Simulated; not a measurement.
# Ce2Pt2Si4B, r2SCAN: a self-consistent calculation at fixed positions

Program: an electronic-structure code (development build), plane waves with its own PAW datasets. The cell is a crystal's, with a point defect. It was generated, and needn't be a real material.

## Input

Lengths are in Å, energies in eV and positions fractional. Keys for the starting density, mixing and convergence are left out.

```yaml
crystal:
  lattice:
    - [4.394874, -0.000114, -0.000522]
    - [2.197659, -8.569678, -0.000549]
    - [0.000516, -0.000146, -4.342617]
  atoms:
    - { symbol: Ce, position: [0.083466, 0.791637, 0.755639] }
    - { symbol: Ce, position: [0.881441, 0.200923, 0.279275] }
    - { symbol: Pt, position: [0.323822, 0.348321, 0.743404] }
    - { symbol: Pt, position: [0.698792, 0.633259, 0.276178] }
    - { symbol: Si, position: [0.734693, 0.493591, 0.756247] }
    - { symbol: Si, position: [0.260558, 0.490183, 0.249069] }
    - { symbol: Si, position: [0.459905, 0.076721, 0.77532] }
    - { symbol: Si, position: [0.520232, 0.921426, 0.252619] }
    - { symbol: B, position: [0.042871, 0.539382, 0.946973] }
kpoints:
  mp_grid: { grid: [4, 2, 4], shift: [0.0, 0.0, 0.0] }
magnetization:
  spin_polarized: false
scf:
  occupations: { method: fermi_dirac }
  lower_state_search: standard
hamiltonian:
  pseudopotentials: { kind: paw }
  xc: r2scan
basis:
  ecutwfc: 500
```

## Result

- Free energy: -40969.0572 eV per cell, -4552.1175 eV per atom (its zero depends on the PAW datasets)
- Energy extrapolated to zero smearing: -40968.8681 eV per cell
- Valence electrons: 79
- k-points at the start of the run: 20
- Spin: not polarised

Electrons near each atom are the smooth valence density's integral over a sphere (radii in Å: Ce 1.40, Pt 1.40, Si 1.40, B 1.15). The spheres may overlap, only waves up to 11 Å⁻¹ are summed, and the values aren't ionic charges.

| Atom | Electrons |
|---|---|
| Ce 1 | 9.31 |
| Ce 2 | 9.24 |
| Pt 3 | 17.50 |
| Pt 4 | 17.39 |
| Si 5 | 4.12 |
| Si 6 | 4.26 |
| Si 7 | 3.49 |
| Si 8 | 3.37 |
| B 9 | 4.06 |

Long-wave Fourier components of the smooth valence density, as its integral over the cell times exp(-iG·r), in electrons:

| h k l | d, Å | Re | Im |
|---|---|---|---|
| 0 1 0 | 8.570 | -18.6 | -0.69 |
| 0 0 1 | 4.343 | -1.48 | 1.00 |
| 0 2 0 | 4.285 | -9.52 | -1.88 |
| 1 1 0 | 4.257 | -7.81 | 2.54 |
| 1 0 0 | 4.257 | -1.62 | 1.20 |
| 0 1 1 | 3.874 | 9.44 | 0.69 |
| 0 1 -1 | 3.873 | -9.90 | 0.35 |
| 1 2 0 | 3.483 | 19.2 | -1.03 |
| 1 -1 0 | 3.483 | 15.6 | -3.55 |
| 0 2 1 | 3.050 | -21.6 | -1.35 |
| 0 2 -1 | 3.050 | 26.4 | 3.43 |
| 1 1 1 | 3.040 | -24.3 | 1.66 |
| 1 0 1 | 3.040 | 25.4 | -2.68 |
| 1 0 -1 | 3.040 | -22.1 | -2.18 |

This state isn't known to be the ground state.
